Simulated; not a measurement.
# Ru2F8, r2SCAN with spin-orbit coupling: a self-consistent calculation at fixed positions

Program: an electronic-structure code (development build), plane waves with its own PAW datasets. The cell is a known structure type with other elements put in, at an estimated volume. It was generated, and needn't be a real material.

## Input

Lengths are in Å, energies in eV and positions fractional. Keys for the starting density, mixing and convergence are left out.

```yaml
crystal:
  lattice:
    - [0.0, 4.540872, 2.793781]
    - [0.0, -4.540872, 2.793781]
    - [4.690539, 0.0, -2.793781]
  atoms:
    - { symbol: Ru, position: [0.0, 0.0, 0.0] }
    - { symbol: Ru, position: [0.75, 0.25, 0.5] }
    - { symbol: F, position: [0.2787, 0.0055, 0.3182] }
    - { symbol: F, position: [0.6873, 0.9605, 0.6818] }
    - { symbol: F, position: [0.7105, 0.9373, 0.1818] }
    - { symbol: F, position: [0.7555, 0.5287, 0.8182] }
    - { symbol: F, position: [0.7701, 0.4919, 0.326] }
    - { symbol: F, position: [0.1659, 0.4441, 0.674] }
    - { symbol: F, position: [0.1941, 0.4159, 0.174] }
    - { symbol: F, position: [0.2419, 0.0201, 0.826] }
kpoints:
  mp_grid: { grid: [4, 4, 4], shift: [0.5, 0.5, 0.5] }
magnetization:
  noncollinear: true
  spin_orbit: true
scf:
  occupations: { method: gaussian, width: 0.0564 }
hamiltonian:
  pseudopotentials: { kind: paw_fr }
  xc: r2scan
basis:
  ecutwfc: 500
```

## Result

- Free energy: -18240.3722 eV per cell, -1824.0372 eV per atom (its zero depends on the PAW datasets)
- Energy extrapolated to zero smearing: -18240.3583 eV per cell
- Valence electrons: 88
- k-points at the start of the run: 64 (the crystal's symmetry wasn't imposed)
- Spin: spinor wavefunctions, with every site's spin moment under 0.01 μB

Electrons near each atom are the smooth valence density's integral over a sphere (radii in Å: Ru 1.40, F 0.96). The spheres may overlap, only waves up to 11 Å⁻¹ are summed, and the values aren't ionic charges.

| Atom | Electrons |
|---|---|
| Ru 1 | 16.15 |
| Ru 2 | 16.15 |
| F 3 | 6.76 |
| F 4 | 6.76 |
| F 5 | 6.76 |
| F 6 | 6.76 |
| F 7 | 6.75 |
| F 8 | 6.75 |
| F 9 | 6.75 |
| F 10 | 6.75 |

Long-wave Fourier components of the smooth valence density, as the integral over the cell of the density times exp(-iG·r), in electrons:

| h k l | d, Å | Re | Im |
|---|---|---|---|
| 0 1 0 | 4.244 | 12.3 | -13.4 |
| 0 1 -1 | 4.244 | 13.4 | 12.3 |
| 1 0 0 | 4.244 | 13.4 | 12.3 |
| 1 0 -1 | 4.244 | 12.3 | -13.4 |
| 1 -1 1 | 3.263 | 23.2 | 0.00 |
| 1 -1 -1 | 3.263 | 23.2 | 0.00 |
| 0 1 1 | 2.613 | 8.08 | 8.10 |
| 0 1 -2 | 2.613 | 8.10 | -8.08 |
| 1 0 1 | 2.613 | 8.10 | -8.08 |
| 1 0 -2 | 2.613 | 8.08 | 8.10 |
| 1 -2 0 | 2.561 | 7.57 | -7.66 |
| 1 -2 1 | 2.561 | 7.66 | 7.57 |
| 2 -1 0 | 2.561 | 7.66 | -7.57 |
| 2 -1 -1 | 2.561 | 7.57 | 7.66 |

A later search on this cell and these settings reached a state 141 meV per atom lower, so the state above isn't the ground state.
